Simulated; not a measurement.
# Ni2Cl4, RPBE: a self-consistent calculation at fixed positions

Program: an electronic-structure code (development build), plane waves with its own PAW datasets. The cell is strained, with displaced atoms. It was generated, and needn't be a real material.

## Input

Lengths are in Å, energies in eV and positions fractional. Keys for the starting density, mixing and convergence are left out.

```yaml
crystal:
  lattice:
    - [5.269567, 3.040507, 0.085869]
    - [-1.744207, 3.019176, 0.073568]
    - [0.003873, -1.872001, 5.866439]
  atoms:
    - { symbol: Ni, position: [0.00189, 0.012943, 0.991501] }
    - { symbol: Ni, position: [0.500634, 0.521669, 0.011726] }
    - { symbol: Cl, position: [0.114958, 0.373546, 0.758973] }
    - { symbol: Cl, position: [0.619532, 0.863972, 0.73052] }
    - { symbol: Cl, position: [0.371302, 0.128625, 0.250408] }
    - { symbol: Cl, position: [0.883963, 0.609144, 0.249502] }
kpoints:
  mp_grid: { grid: [3, 5, 3], shift: [0.5, 0.0, 0.0] }
magnetization:
  spin_polarized: false
scf:
  occupations: { method: fermi_dirac }
  lower_state_search: "off"
hamiltonian:
  pseudopotentials: { kind: paw }
  xc: rpbe
basis:
  ecutwfc: 420
```

## Result

- Free energy: -16024.3380 eV per cell, -2670.7230 eV per atom (its zero depends on the PAW datasets)
- Energy extrapolated to zero smearing: -16024.1164 eV per cell
- Valence electrons: 64
- k-points at the start of the run: 23
- Spin: not polarised

Electrons near each atom are the smooth valence density's integral over a sphere (radii in Å: Ni 1.38, Cl 1.28). The spheres may overlap, only waves up to 11 Å⁻¹ are summed, and the values aren't ionic charges.

| Atom | Electrons |
|---|---|
| Ni 1 | 17.20 |
| Ni 2 | 17.06 |
| Cl 3 | 6.19 |
| Cl 4 | 6.13 |
| Cl 5 | 6.17 |
| Cl 6 | 6.16 |

Long-wave Fourier components of the smooth valence density, as its integral over the cell times exp(-iG·r), in electrons:

| h k l | d, Å | Re | Im |
|---|---|---|---|
| 1 0 0 | 6.023 | 0.42 | -0.32 |
| 0 0 1 | 5.912 | 32.4 | -0.37 |
| 1 0 -1 | 4.555 | 1.12 | -2.53 |
| 1 0 1 | 3.947 | 0.30 | 1.06 |
| 0 1 0 | 3.381 | -0.43 | 0.57 |
| 0 1 -1 | 3.306 | -0.09 | -1.67 |
| 2 0 0 | 3.011 | 27.9 | -0.42 |
| 1 -1 0 | 2.993 | 26.4 | 2.75 |
| 0 0 2 | 2.956 | 13.1 | -1.00 |
| 1 1 -1 | 2.955 | 26.4 | -2.88 |
| 1 1 0 | 2.905 | 13.2 | -3.86 |
| 2 0 -1 | 2.852 | 13.5 | -0.35 |
| 1 -1 1 | 2.844 | 13.4 | 2.48 |
| 1 0 -2 | 2.817 | -1.01 | -4.13 |

This state isn't known to be the ground state.
